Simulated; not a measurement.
# SrO, r2SCAN: a self-consistent calculation at fixed positions

Program: an electronic-structure code (development build), plane waves with its own PAW datasets. The cell matches entry 7200689 of the Crystallography Open Database, at 1.039 times its volume per atom.

## Input

Lengths are in Å, energies in eV and positions fractional. Keys for the starting density, mixing and convergence are left out.

```yaml
crystal:
  lattice:
    - [0.0, 2.61409048, 2.61409048]
    - [2.61409048, 0.0, 2.61409048]
    - [2.61409048, 2.61409048, 0.0]
  atoms:
    - { symbol: Sr, position: [0.0, 0.0, 0.0] }
    - { symbol: O, position: [0.5, 0.5, 0.5] }
kpoints:
  mp_grid: { grid: [6, 6, 6], shift: [0.0, 0.0, 0.0] }
magnetization:
  spin_polarized: false
scf:
  occupations: { method: fermi_dirac }
  lower_state_search: "off"
hamiltonian:
  pseudopotentials: { kind: paw }
  xc: r2scan
basis:
  ecutwfc: 500
```

## Result

- Free energy: -4127.0401 eV per cell, -2063.5200 eV per atom (its zero depends on the PAW datasets)
- Energy extrapolated to zero smearing: -4127.0401 eV per cell
- Valence electrons: 16
- k-points at the start of the run: 16
- Spin: not polarised

Electrons near each atom are the smooth valence density's integral over a sphere (radii in Å: Sr 1.40, O 0.95). The spheres may overlap, only waves up to 11 Å⁻¹ are summed, and the values aren't ionic charges.

| Atom | Electrons |
|---|---|
| Sr 1 | 8.10 |
| O 2 | 5.64 |

Long-wave Fourier components of the smooth valence density, as its integral over the cell times exp(-iG·r), in electrons:

| h k l | d, Å | Re | Im |
|---|---|---|---|
| 0 0 1 | 3.018 | 0.06 | 0.00 |
| 0 1 0 | 3.018 | 0.06 | 0.00 |
| 1 0 0 | 3.018 | 0.06 | 0.00 |
| 1 1 1 | 3.018 | 0.06 | 0.00 |
| 0 1 1 | 2.614 | 8.09 | 0.00 |
| 1 0 1 | 2.614 | 8.09 | 0.00 |
| 1 1 0 | 2.614 | 8.09 | 0.00 |
| 0 1 -1 | 1.848 | 4.47 | 0.00 |
| 1 0 -1 | 1.848 | 4.47 | 0.00 |
| 1 1 2 | 1.848 | 4.47 | 0.00 |
| 1 2 1 | 1.848 | 4.47 | 0.00 |
| 1 -1 0 | 1.848 | 4.47 | 0.00 |
| 2 1 1 | 1.848 | 4.47 | 0.00 |
| 0 1 2 | 1.576 | -0.91 | 0.00 |

This state isn't known to be the ground state.
